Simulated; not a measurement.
# Mg3YbB2, PBE: a self-consistent calculation at fixed positions

Program: an electronic-structure code (development build), plane waves with its own PAW datasets. The cell is disordered. It was generated, and needn't be a real material.

## Input

Lengths are in Å, energies in eV and positions fractional. Keys for the starting density, mixing and convergence are left out.

```yaml
crystal:
  lattice:
    - [3.68694, 0.041197, 0.252635]
    - [-0.300023, 4.881392, 0.786149]
    - [-0.476711, -0.410652, 4.380175]
  atoms:
    - { symbol: Mg, position: [0.338866, 0.948197, 0.568044] }
    - { symbol: Mg, position: [0.859113, 0.13835, 0.34799] }
    - { symbol: Mg, position: [0.52551, 0.820861, 0.070166] }
    - { symbol: Yb, position: [0.811673, 0.578164, 0.605079] }
    - { symbol: B, position: [0.87973, 0.160428, 0.885309] }
    - { symbol: B, position: [0.56608, 0.406208, 0.07187] }
kpoints:
  mp_grid: { grid: [5, 4, 4], shift: [0.5, 0.0, 0.5] }
magnetization:
  spin_polarized: false
scf:
  occupations: { method: fermi_dirac }
  lower_state_search: "off"
hamiltonian:
  pseudopotentials: { kind: paw }
  xc: pbe
basis:
  ecutwfc: 420
```

## Result

- Free energy: -19868.9209 eV per cell, -3311.4868 eV per atom (its zero depends on the PAW datasets)
- Energy extrapolated to zero smearing: -19868.8735 eV per cell
- Valence electrons: 60
- k-points at the start of the run: 40
- Spin: not polarised

Electrons near each atom are the smooth valence density's integral over a sphere (radii in Å: Mg 1.40, Yb 1.40, B 1.15). The spheres may overlap, only waves up to 11 Å⁻¹ are summed, and the values aren't ionic charges.

| Atom | Electrons |
|---|---|
| Mg 1 | 9.67 |
| Mg 2 | 9.99 |
| Mg 3 | 9.73 |
| Yb 4 | 22.55 |
| B 5 | 2.82 |
| B 6 | 2.75 |

Long-wave Fourier components of the smooth valence density, as its integral over the cell times exp(-iG·r), in electrons:

| h k l | d, Å | Re | Im |
|---|---|---|---|
| 0 1 0 | 4.937 | -1.42 | 10.4 |
| 0 0 1 | 4.410 | -16.8 | 5.71 |
| 1 0 0 | 3.690 | -0.39 | 19.8 |
| 0 1 1 | 3.411 | -2.02 | -12.0 |
| 0 1 -1 | 3.179 | 12.2 | 9.40 |
| 1 -1 0 | 3.008 | -6.55 | -6.73 |
| 1 1 0 | 2.906 | -8.25 | -22.9 |
| 1 0 -1 | 2.885 | -8.40 | -10.0 |
| 1 0 1 | 2.779 | -12.3 | -4.52 |
| 1 -1 -1 | 2.576 | -14.8 | 17.2 |
| 0 2 0 | 2.469 | 7.92 | -9.35 |
| 1 1 1 | 2.440 | 10.7 | -2.90 |
| 1 1 -1 | 2.414 | -1.79 | 18.6 |
| 1 -1 1 | 2.403 | 19.7 | 16.9 |

This state isn't known to be the ground state.
